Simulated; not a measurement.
# Br6C2H2, PBE: a self-consistent calculation at fixed positions

Program: an electronic-structure code (development build), plane waves with its own PAW datasets. The cell is strained, with displaced atoms. It was generated, and needn't be a real material.

## Input

Lengths are in Å, energies in eV and positions fractional. Keys for the starting density, mixing and convergence are left out.

```yaml
crystal:
  lattice:
    - [3.260157, 5.495775, 0.156212]
    - [-3.275646, 5.504718, 0.016385]
    - [0.161103, 0.114811, 7.548256]
  atoms:
    - { symbol: Br, position: [0.68269, 0.942871, 0.007016] }
    - { symbol: Br, position: [0.074763, 0.633601, 0.489078] }
    - { symbol: Br, position: [0.364361, 0.70904, 0.988955] }
    - { symbol: Br, position: [0.304656, 0.060458, 0.500182] }
    - { symbol: Br, position: [0.930117, 0.373157, 0.996887] }
    - { symbol: Br, position: [0.645186, 0.307113, 0.498844] }
    - { symbol: C, position: [0.666998, 0.667964, 0.081551] }
    - { symbol: C, position: [0.329533, 0.340565, 0.582508] }
    - { symbol: H, position: [0.677846, 0.655887, 0.228693] }
    - { symbol: H, position: [0.328697, 0.333149, 0.73569] }
kpoints:
  mp_grid: { grid: [3, 3, 3], shift: [0.0, 0.5, 0.5] }
magnetization:
  spin_polarized: false
scf:
  occupations: { method: fermi_dirac }
  lower_state_search: "off"
hamiltonian:
  pseudopotentials: { kind: paw }
  xc: pbe
basis:
  ecutwfc: 420
```

## Result

- Free energy: -17231.8751 eV per cell, -1723.1875 eV per atom (its zero depends on the PAW datasets)
- Energy extrapolated to zero smearing: -17231.8751 eV per cell
- Valence electrons: 52
- k-points at the start of the run: 14
- Spin: not polarised

Electrons near each atom are the smooth valence density's integral over a sphere (radii in Å: Br 1.40, C 1.06, H 0.66). The spheres may overlap, only waves up to 11 Å⁻¹ are summed, and the values aren't ionic charges.

| Atom | Electrons |
|---|---|
| Br 1 | 6.22 |
| Br 2 | 6.12 |
| Br 3 | 6.12 |
| Br 4 | 6.11 |
| Br 5 | 6.19 |
| Br 6 | 6.10 |
| C 7 | 4.04 |
| C 8 | 3.87 |
| H 9 | 0.83 |
| H 10 | 0.78 |

Long-wave Fourier components of the smooth valence density, as its integral over the cell times exp(-iG·r), in electrons:

| h k l | d, Å | Re | Im |
|---|---|---|---|
| 0 0 1 | 7.540 | 0.04 | -0.16 |
| 0 1 0 | 5.625 | -4.86 | 0.28 |
| 1 0 0 | 5.606 | -5.20 | -0.11 |
| 1 1 0 | 5.498 | -4.63 | -0.88 |
| 1 0 1 | 4.617 | 3.60 | 10.0 |
| 0 1 -1 | 4.555 | -3.36 | 10.3 |
| 1 1 1 | 4.510 | -3.98 | -9.74 |
| 0 1 1 | 4.464 | 4.12 | 9.85 |
| 1 0 -1 | 4.390 | -4.54 | 10.3 |
| 1 1 -1 | 4.378 | 2.14 | -10.4 |
| 0 0 2 | 3.770 | 24.6 | -4.32 |
| 1 -1 0 | 3.266 | -3.72 | 0.06 |
| 1 0 2 | 3.208 | -0.61 | 2.24 |
| 1 2 0 | 3.202 | -2.50 | -0.14 |

This state isn't known to be the ground state.
